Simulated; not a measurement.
# Hf2B4O8Cl2, r2SCAN: a self-consistent calculation at fixed positions

Program: an electronic-structure code (development build), plane waves with its own PAW datasets. The cell is a known structure type with other elements put in, then strained and with its atoms displaced. It was generated, and needn't be a real material.

## Input

Lengths are in Å, energies in eV and positions fractional. Keys for the starting density, mixing and convergence are left out.

```yaml
crystal:
  lattice:
    - [4.093994, 0.00647, 0.025884]
    - [1.977237, 6.111771, -0.002262]
    - [0.160348, 1.083982, 7.75012]
  atoms:
    - { symbol: Hf, position: [0.202859, 0.047537, 0.216344] }
    - { symbol: Hf, position: [0.781419, 0.950039, 0.80178] }
    - { symbol: B, position: [0.451429, 0.428381, 0.175982] }
    - { symbol: B, position: [0.564989, 0.575805, 0.802912] }
    - { symbol: O, position: [0.779459, 0.878536, 0.070037] }
    - { symbol: O, position: [0.165494, 0.152726, 0.922287] }
    - { symbol: O, position: [0.622042, 0.225285, 0.214441] }
    - { symbol: O, position: [0.356605, 0.764847, 0.781097] }
    - { symbol: O, position: [0.54254, 0.61477, 0.17901] }
    - { symbol: O, position: [0.442858, 0.393705, 0.814343] }
    - { symbol: B, position: [0.845128, 0.640444, 0.155127] }
    - { symbol: B, position: [0.195141, 0.345669, 0.854517] }
    - { symbol: O, position: [0.061244, 0.45739, 0.199828] }
    - { symbol: O, position: [0.917979, 0.524191, 0.837242] }
    - { symbol: Cl, position: [0.862844, 0.779835, 0.456508] }
    - { symbol: Cl, position: [0.143254, 0.184377, 0.540145] }
kpoints:
  mp_grid: { grid: [5, 3, 3], shift: [0.0, 0.0, 0.5] }
magnetization:
  spin_polarized: false
scf:
  occupations: { method: cold, width: 0.1287 }
  lower_state_search: "off"
hamiltonian:
  pseudopotentials: { kind: paw }
  xc: r2scan
basis:
  ecutwfc: 500
```

## Result

- Free energy: -38819.6624 eV per cell, -2426.2289 eV per atom (its zero depends on the PAW datasets)
- Energy extrapolated to zero smearing: -38819.6606 eV per cell
- Valence electrons: 126
- k-points at the start of the run: 23
- Spin: not polarised

Electrons near each atom are the smooth valence density's integral over a sphere (radii in Å: Hf 1.40, B 1.15, O 0.95, Cl 1.28). The spheres may overlap, only waves up to 11 Å⁻¹ are summed, and the values aren't ionic charges.

| Atom | Electrons |
|---|---|
| Hf 1 | 23.60 |
| Hf 2 | 23.69 |
| B 3 | 5.27 |
| B 4 | 5.76 |
| O 5 | 5.82 |
| O 6 | 5.95 |
| O 7 | 5.99 |
| O 8 | 6.02 |
| O 9 | 6.17 |
| O 10 | 6.28 |
| B 11 | 5.77 |
| B 12 | 6.85 |
| O 13 | 6.11 |
| O 14 | 6.13 |
| Cl 15 | 6.22 |
| Cl 16 | 6.23 |

Long-wave Fourier components of the smooth valence density, as its integral over the cell times exp(-iG·r), in electrons:

| h k l | d, Å | Re | Im |
|---|---|---|---|
| 0 0 1 | 7.752 | 27.5 | -0.97 |
| 0 1 0 | 6.052 | 29.5 | -0.43 |
| 0 1 1 | 5.120 | -7.85 | -1.00 |
| 0 1 -1 | 4.483 | 15.3 | 0.50 |
| 1 0 0 | 3.893 | 10.3 | 0.61 |
| 0 0 2 | 3.876 | -45.0 | 5.20 |
| 1 1 0 | 3.861 | -11.1 | -1.32 |
| 1 1 1 | 3.557 | -29.4 | 1.51 |
| 1 0 -1 | 3.502 | 20.5 | 4.96 |
| 0 1 2 | 3.486 | -15.8 | 2.18 |
| 1 0 1 | 3.456 | -23.8 | 1.63 |
| 1 1 -1 | 3.363 | 25.1 | 2.09 |
| 0 1 -2 | 3.079 | -8.91 | -0.42 |
| 0 2 0 | 3.026 | 23.1 | -0.38 |

This state isn't known to be the ground state.
